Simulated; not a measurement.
# Au2Sr2As2, PBE: a self-consistent calculation at fixed positions

Program: an electronic-structure code (development build), plane waves with its own PAW datasets. The cell is a known structure type with other elements put in, then strained and with its atoms displaced. It was generated, and needn't be a real material.

## Input

Lengths are in Å, energies in eV and positions fractional. Keys for the starting density, mixing and convergence are left out.

```yaml
crystal:
  lattice:
    - [2.286474, 4.070251, -0.051974]
    - [-2.372079, 4.119675, -0.036677]
    - [-0.025869, -0.086553, 7.885702]
  atoms:
    - { symbol: Au, position: [0.331421, 0.326862, 0.250148] }
    - { symbol: Au, position: [0.684076, 0.668193, 0.74542] }
    - { symbol: Sr, position: [0.008904, 0.986646, 0.996027] }
    - { symbol: Sr, position: [0.99946, 0.008469, 0.506678] }
    - { symbol: As, position: [0.321815, 0.351037, 0.747993] }
    - { symbol: As, position: [0.644497, 0.677033, 0.248038] }
kpoints:
  mp_grid: { grid: [5, 5, 3], shift: [0.0, 0.0, 0.5] }
magnetization:
  spin_polarized: false
scf:
  occupations: { method: methfessel_paxton, width: 0.0642 }
  lower_state_search: "off"
hamiltonian:
  pseudopotentials: { kind: paw }
  xc: pbe
basis:
  ecutwfc: 420
```

## Result

- Free energy: -43104.5530 eV per cell, -7184.0922 eV per atom (its zero depends on the PAW datasets)
- Energy extrapolated to zero smearing: -43104.5529 eV per cell
- Valence electrons: 88
- k-points at the start of the run: 38
- Spin: not polarised

Electrons near each atom are the smooth valence density's integral over a sphere (radii in Å: Au 1.40, Sr 1.40, As 1.40). The spheres may overlap, only waves up to 11 Å⁻¹ are summed, and the values aren't ionic charges.

| Atom | Electrons |
|---|---|
| Au 1 | 17.84 |
| Au 2 | 17.86 |
| Sr 3 | 8.02 |
| Sr 4 | 8.02 |
| As 5 | 14.05 |
| As 6 | 14.01 |

Long-wave Fourier components of the smooth valence density, as the integral over the cell of the density times exp(-iG·r), in electrons:

| h k l | d, Å | Re | Im |
|---|---|---|---|
| 0 0 1 | 7.884 | -0.53 | 0.56 |
| 1 1 0 | 4.093 | -15.0 | 0.23 |
| 0 1 0 | 4.086 | -13.9 | 1.07 |
| 1 0 0 | 4.012 | -13.1 | -1.04 |
| 0 0 2 | 3.942 | -39.5 | -1.58 |
| 1 1 -1 | 3.666 | -1.82 | 1.21 |
| 0 1 -1 | 3.635 | 4.80 | 2.38 |
| 0 1 1 | 3.620 | -4.37 | -1.01 |
| 1 1 1 | 3.601 | 2.27 | -0.23 |
| 1 0 -1 | 3.600 | 5.23 | -4.01 |
| 1 0 1 | 3.552 | -4.91 | 3.10 |
| 1 1 -2 | 2.871 | 30.9 | -0.84 |
| 0 1 -2 | 2.844 | 28.7 | -0.96 |
| 1 0 -2 | 2.836 | 28.0 | 0.03 |

This state isn't known to be the ground state.
